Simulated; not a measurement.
# I4F4O8, r2SCAN: a self-consistent calculation at fixed positions

Program: an electronic-structure code (development build), plane waves with its own PAW datasets. The cell is strained, with displaced atoms. It was generated, and needn't be a real material.

## Input

Lengths are in Å, energies in eV and positions fractional. Keys for the starting density, mixing and convergence are left out.

```yaml
crystal:
  lattice:
    - [5.490939, -0.049803, -0.051831]
    - [-0.051862, 5.825291, -0.007421]
    - [-0.073241, -0.01007, 7.833923]
  atoms:
    - { symbol: I, position: [0.19831, 0.602322, 0.163169] }
    - { symbol: I, position: [0.299913, 0.396955, 0.66369] }
    - { symbol: I, position: [0.712887, 0.898431, 0.841794] }
    - { symbol: I, position: [0.796103, 0.097739, 0.335468] }
    - { symbol: F, position: [0.366574, 0.322584, 0.082208] }
    - { symbol: F, position: [0.133713, 0.680984, 0.589427] }
    - { symbol: F, position: [0.866146, 0.179727, 0.911442] }
    - { symbol: F, position: [0.632802, 0.830014, 0.411755] }
    - { symbol: O, position: [0.950899, 0.441291, 0.241255] }
    - { symbol: O, position: [0.554309, 0.559571, 0.737615] }
    - { symbol: O, position: [0.431649, 0.043966, 0.755421] }
    - { symbol: O, position: [0.065627, 0.94453, 0.26006] }
    - { symbol: O, position: [0.107526, 0.659374, 0.956027] }
    - { symbol: O, position: [0.405275, 0.34006, 0.450149] }
    - { symbol: O, position: [0.607784, 0.841935, 0.047409] }
    - { symbol: O, position: [0.882578, 0.159339, 0.546321] }
kpoints:
  mp_grid: { grid: [4, 3, 3], shift: [0.0, 0.0, 0.0] }
magnetization:
  spin_polarized: false
scf:
  occupations: { method: tetrahedron }
  lower_state_search: "off"
hamiltonian:
  pseudopotentials: { kind: paw }
  xc: r2scan
basis:
  ecutwfc: 500
```

## Result

- Free energy: -37877.7578 eV per cell, -2367.3599 eV per atom (its zero depends on the PAW datasets)
- Valence electrons: 144
- k-points at the start of the run: 19
- Spin: not polarised

Electrons near each atom are the smooth valence density's integral over a sphere (radii in Å: I 1.40, F 0.96, O 0.95). The spheres may overlap, only waves up to 11 Å⁻¹ are summed, and the values aren't ionic charges.

| Atom | Electrons |
|---|---|
| I 1 | 16.01 |
| I 2 | 15.74 |
| I 3 | 15.73 |
| I 4 | 15.85 |
| F 5 | 6.70 |
| F 6 | 6.70 |
| F 7 | 6.74 |
| F 8 | 6.75 |
| O 9 | 5.82 |
| O 10 | 5.82 |
| O 11 | 5.68 |
| O 12 | 5.73 |
| O 13 | 5.82 |
| O 14 | 5.71 |
| O 15 | 5.78 |
| O 16 | 5.79 |

Long-wave Fourier components of the smooth valence density, as the integral over the cell of the density times exp(-iG·r), in electrons:

| h k l | d, Å | Re | Im |
|---|---|---|---|
| 0 0 1 | 7.833 | 0.43 | -0.27 |
| 0 1 0 | 5.825 | 0.88 | 0.47 |
| 1 0 0 | 5.490 | 0.43 | -0.02 |
| 0 1 -1 | 4.680 | -0.19 | 13.8 |
| 0 1 1 | 4.668 | -0.43 | 13.0 |
| 1 0 -1 | 4.536 | 1.05 | 18.3 |
| 1 0 1 | 4.456 | 1.40 | -18.6 |
| 1 -1 0 | 4.031 | -0.20 | 43.7 |
| 1 1 0 | 3.959 | 0.51 | 44.9 |
| 0 0 2 | 3.916 | -13.3 | 0.02 |
| 1 -1 -1 | 3.602 | -8.07 | -13.2 |
| 1 -1 1 | 3.567 | -7.14 | 14.3 |
| 1 1 -1 | 3.556 | -9.54 | 11.9 |
| 1 1 1 | 3.512 | -8.27 | -11.3 |

This state isn't known to be the ground state.
